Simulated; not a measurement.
# FeCr, PBE: a self-consistent calculation at fixed positions

Program: an electronic-structure code (development build), plane waves with its own PAW datasets. The cell is a known structure type with other elements put in, at an estimated volume, with no exact symmetry. It was generated, and needn't be a real material.

## Input

Lengths are in Å, energies in eV and positions fractional. Keys for the starting density, mixing and convergence are left out.

```yaml
crystal:
  lattice:
    - [3.46565638, 1.89554584, 2.10476173]
    - [1.70663764, 3.62378386, 1.96337355]
    - [1.74536529, 1.7318025, 3.7893293]
  atoms:
    - { symbol: Fe, position: [0.983965499, 0.996072544, 0.042795883], spin: 2.65, spin_axis: [0.0, 0.0, 1.0] }
    - { symbol: Cr, position: [0.541752625, 0.511332546, 0.457673997], spin: 1.99, spin_axis: [0.86603, 0.0, 0.5] }
kpoints:
  mp_grid: { grid: [9, 8, 8], shift: [0.5, 0.5, 0.5] }
magnetization:
  noncollinear: true
  spin_orbit: false
scf:
  occupations: { method: fermi_dirac }
hamiltonian:
  pseudopotentials: { kind: paw }
  xc: pbe
basis:
  ecutwfc: 420
```

## Result

The moments were held by a constraint that the input above leaves out: spin_locking {"lock_directions": true}.

- Free energy: -7857.7768 eV per cell, -3928.8884 eV per atom (its zero depends on the PAW datasets)
- Energy extrapolated to zero smearing: -7857.7299 eV per cell
- Valence electrons: 30
- k-points at the start of the run: 288
- Spin: spinor wavefunctions
- Total spin moment of the cell: about (0.0, 0.0, 1.5) μB

Electrons near each atom are the smooth valence density's integral over a sphere (radii in Å: Fe 1.40, Cr 1.40). The spheres may overlap, only waves up to 11 Å⁻¹ are summed, and the values aren't ionic charges. The spin moments are the program's own, under a smooth weight round each atom that overlaps its neighbours', so an atom can show some of a neighbour's spin and they needn't add up to the total.

| Atom | Electrons | Spin moment (x, y, z), μB |
|---|---|---|
| Fe 1 | 16.15 | 0.00, 0.00, 1.45 |
| Cr 2 | 13.95 | 0.00, 0.00, 0.01 |

Long-wave Fourier components of the smooth valence density, as its integral over the cell times exp(-iG·r), in electrons:

| h k l | d, Å | Re | Im |
|---|---|---|---|
| 1 1 1 | 4.243 | 1.97 | -1.15 |
| 0 1 0 | 2.196 | 1.91 | 0.73 |
| 0 0 1 | 2.164 | 1.82 | -4.27 |
| 1 0 1 | 2.132 | 15.8 | -1.46 |
| 2 2 2 | 2.122 | 15.4 | -3.44 |
| 1 1 0 | 2.060 | 14.9 | -1.13 |
| 1 0 0 | 2.034 | 2.03 | 2.58 |
| 0 1 1 | 1.951 | 14.1 | -0.74 |
| 1 1 2 | 1.818 | 12.6 | -1.87 |
| 1 2 1 | 1.808 | 13.2 | -1.69 |
| 2 1 1 | 1.736 | 12.3 | -2.09 |
| 2 1 2 | 1.706 | 1.27 | -1.80 |
| 2 2 1 | 1.647 | 1.96 | 1.85 |
| 1 2 2 | 1.592 | 1.10 | -3.02 |
